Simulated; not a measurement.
# B4As4, PBE: a self-consistent calculation at fixed positions

Program: an electronic-structure code (development build), plane waves with its own PAW datasets. The cell is strained, with displaced atoms. It was generated, and needn't be a real material.

## Input

Lengths are in Å, energies in eV and positions fractional. Keys for the starting density, mixing and convergence are left out.

```yaml
crystal:
  lattice:
    - [-2.359076, -0.037912, 2.440104]
    - [2.368451, -4.884052, 2.525303]
    - [2.340159, 4.779936, 2.345363]
  atoms:
    - { symbol: B, position: [0.019404, 0.008058, 0.993656] }
    - { symbol: B, position: [0.004631, 0.495864, 0.505242] }
    - { symbol: B, position: [0.502333, 0.997523, 0.495777] }
    - { symbol: B, position: [0.494904, 0.532651, 0.997589] }
    - { symbol: As, position: [0.063429, 0.124755, 0.381777] }
    - { symbol: As, position: [0.969991, 0.650483, 0.885195] }
    - { symbol: As, position: [0.454857, 0.102541, 0.873296] }
    - { symbol: As, position: [0.457397, 0.61503, 0.339705] }
kpoints:
  mp_grid: { grid: [5, 3, 4], shift: [0.5, 0.5, 0.0] }
magnetization:
  spin_polarized: false
scf:
  occupations: { method: fermi_dirac }
  lower_state_search: "off"
hamiltonian:
  pseudopotentials: { kind: paw }
  xc: pbe
basis:
  ecutwfc: 420
```

## Result

- Free energy: -20046.2208 eV per cell, -2505.7776 eV per atom (its zero depends on the PAW datasets)
- Energy extrapolated to zero smearing: -20046.2179 eV per cell
- Valence electrons: 72
- k-points at the start of the run: 31
- Spin: not polarised

Electrons near each atom are the smooth valence density's integral over a sphere (radii in Å: B 1.15, As 1.40). The spheres may overlap, only waves up to 11 Å⁻¹ are summed, and the values aren't ionic charges.

| Atom | Electrons |
|---|---|
| B 1 | 3.26 |
| B 2 | 2.88 |
| B 3 | 3.08 |
| B 4 | 3.13 |
| As 5 | 14.60 |
| As 6 | 14.66 |
| As 7 | 14.59 |
| As 8 | 14.57 |

Long-wave Fourier components of the smooth valence density, as its integral over the cell times exp(-iG·r), in electrons:

| h k l | d, Å | Re | Im |
|---|---|---|---|
| 0 1 0 | 5.623 | 2.30 | 2.50 |
| 0 0 1 | 5.466 | 2.29 | -1.77 |
| 0 1 -1 | 4.829 | 0.32 | 0.60 |
| 1 0 0 | 3.392 | -0.25 | -8.31 |
| 0 1 1 | 3.384 | -0.24 | 7.69 |
| 1 1 0 | 2.957 | -3.81 | -3.71 |
| 0 2 -1 | 2.942 | 0.81 | -0.86 |
| 1 0 1 | 2.901 | -4.90 | 5.07 |
| 0 1 -2 | 2.874 | 3.85 | -4.65 |
| 1 0 -1 | 2.863 | 3.04 | 1.79 |
| 1 -1 0 | 2.854 | 4.38 | -4.49 |
| 0 2 0 | 2.811 | 5.94 | -38.1 |
| 1 1 -1 | 2.804 | 2.73 | 36.5 |
| 1 -1 1 | 2.748 | 8.90 | -35.4 |

This state isn't known to be the ground state.
